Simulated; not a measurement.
# Gd2Y4, a composed functional: a self-consistent calculation at fixed positions

Program: an electronic-structure code (development build), plane waves with its own PAW datasets. The cell is a known structure type with other elements put in, at an estimated volume. It was generated, and needn't be a real material.

## Input

Lengths are in Å, energies in eV and positions fractional. Keys for the starting density, mixing and convergence are left out.

```yaml
crystal:
  lattice:
    - [0.0, 4.532406, 4.532406]
    - [4.532406, 0.0, 4.532406]
    - [4.532406, 4.532406, 0.0]
  atoms:
    - { symbol: Gd, position: [0.0, 0.0, 0.0] }
    - { symbol: Gd, position: [0.25, 0.25, 0.25] }
    - { symbol: "Y", position: [0.625, 0.625, 0.625] }
    - { symbol: "Y", position: [0.125, 0.625, 0.625] }
    - { symbol: "Y", position: [0.625, 0.625, 0.125] }
    - { symbol: "Y", position: [0.625, 0.125, 0.625] }
kpoints:
  mp_grid: { grid: [4, 4, 4], shift: [0.0, 0.0, 0.0] }
magnetization:
  spin_polarized: false
scf:
  occupations: { method: fermi_dirac }
  lower_state_search: "off"
hamiltonian:
  pseudopotentials: { kind: paw }
  xc: { exchange: rpbe, correlation: none }
basis:
  ecutwfc: 420
```

## Result

- Free energy: -33677.5557 eV per cell, -5612.9259 eV per atom (its zero depends on the PAW datasets)
- Energy extrapolated to zero smearing: -33676.6127 eV per cell
- Valence electrons: 80
- k-points at the start of the run: 8
- Spin: not polarised

Electrons near each atom are the smooth valence density's integral over a sphere (radii in Å: Gd 1.40, Y 1.40). The spheres may overlap, only waves up to 11 Å⁻¹ are summed, and the values aren't ionic charges.

| Atom | Electrons |
|---|---|
| Gd 1 | 15.78 |
| Gd 2 | 15.78 |
| Y 3 | 9.05 |
| Y 4 | 9.05 |
| Y 5 | 9.05 |
| Y 6 | 9.05 |

Long-wave Fourier components of the smooth valence density, as its integral over the cell times exp(-iG·r), in electrons:

| h k l | d, Å | Re | Im |
|---|---|---|---|
| 0 0 1 | 5.234 | 2.86 | -2.86 |
| 0 1 0 | 5.234 | 2.86 | -2.86 |
| 1 0 0 | 5.234 | 2.86 | -2.86 |
| 1 1 1 | 5.234 | 2.86 | 2.86 |
| 0 1 -1 | 3.205 | 22.3 | 0.00 |
| 1 0 -1 | 3.205 | 22.3 | 0.00 |
| 1 1 2 | 3.205 | 22.3 | 0.00 |
| 1 -1 0 | 3.205 | 22.3 | 0.00 |
| 1 2 1 | 3.205 | 22.3 | 0.00 |
| 2 1 1 | 3.205 | 22.3 | 0.00 |
| 0 1 2 | 2.733 | 16.2 | 16.2 |
| 0 2 1 | 2.733 | 16.2 | 16.2 |
| 1 0 2 | 2.733 | 16.2 | 16.2 |
| 1 1 -1 | 2.733 | 16.2 | -16.2 |

A later search on this cell and these settings reached a state 78 meV per atom lower, so the state above isn't the ground state.
